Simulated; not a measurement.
# CsF6V, a composed functional: a self-consistent calculation at fixed positions

Program: an electronic-structure code (development build), plane waves with its own PAW datasets. The cell is a known structure type with other elements put in, then strained and with its atoms displaced. It was generated, and needn't be a real material.

## Input

Lengths are in Å, energies in eV and positions fractional. Keys for the starting density, mixing and convergence are left out.

```yaml
crystal:
  lattice:
    - [3.894295, 2.285134, 2.570362]
    - [-3.973146, 2.147024, 2.799618]
    - [-0.159032, -4.435123, 2.687464]
  atoms:
    - { symbol: Cs, position: [0.056512, 0.01058, 0.983767] }
    - { symbol: F, position: [0.206383, 0.550455, 0.295416] }
    - { symbol: F, position: [0.26081, 0.209903, 0.605204] }
    - { symbol: F, position: [0.596243, 0.322809, 0.19576] }
    - { symbol: F, position: [0.778805, 0.375765, 0.673654] }
    - { symbol: F, position: [0.667067, 0.807672, 0.426535] }
    - { symbol: F, position: [0.396594, 0.674051, 0.784367] }
    - { symbol: V, position: [0.485979, 0.512202, 0.504231] }
kpoints:
  mp_grid: { grid: [4, 4, 4], shift: [0.5, 0.0, 0.0] }
magnetization:
  spin_polarized: false
scf:
  occupations: { method: gaussian, width: 0.2654 }
  lower_state_search: "off"
hamiltonian:
  pseudopotentials: { kind: paw }
  xc: { exchange: r2scan, correlation: pbe }
basis:
  ecutwfc: 500
```

## Result

- Free energy: -13466.7996 eV per cell, -1683.3499 eV per atom (its zero depends on the PAW datasets)
- Energy extrapolated to zero smearing: -13466.7996 eV per cell
- Valence electrons: 64
- k-points at the start of the run: 32
- Spin: not polarised

Electrons near each atom are the smooth valence density's integral over a sphere (radii in Å: Cs 1.40, F 0.96, V 1.40). The spheres may overlap, only waves up to 11 Å⁻¹ are summed, and the values aren't ionic charges.

| Atom | Electrons |
|---|---|
| Cs 1 | 6.72 |
| F 2 | 6.74 |
| F 3 | 6.70 |
| F 4 | 6.66 |
| F 5 | 6.68 |
| F 6 | 6.69 |
| F 7 | 6.71 |
| V 8 | 13.62 |

Long-wave Fourier components of the smooth valence density, as its integral over the cell times exp(-iG·r), in electrons:

| h k l | d, Å | Re | Im |
|---|---|---|---|
| 0 1 0 | 5.261 | -17.2 | -2.62 |
| 0 0 1 | 5.123 | -16.7 | 1.72 |
| 1 0 0 | 5.098 | -16.1 | -3.86 |
| 1 -1 0 | 3.927 | 12.9 | 4.44 |
| 1 0 -1 | 3.920 | 10.6 | -2.10 |
| 0 1 -1 | 3.803 | 11.1 | -2.29 |
| 0 1 1 | 3.551 | 13.1 | 1.03 |
| 1 1 0 | 3.443 | 14.6 | -2.12 |
| 1 0 1 | 3.370 | 13.5 | -0.52 |
| 1 -1 -1 | 3.219 | -9.54 | -6.38 |
| 1 1 -1 | 3.073 | -9.34 | -1.16 |
| 1 -1 1 | 3.024 | -9.97 | -4.22 |
| 1 1 1 | 2.682 | 17.8 | 3.52 |
| 0 2 0 | 2.631 | -0.83 | 1.47 |

This state isn't known to be the ground state.
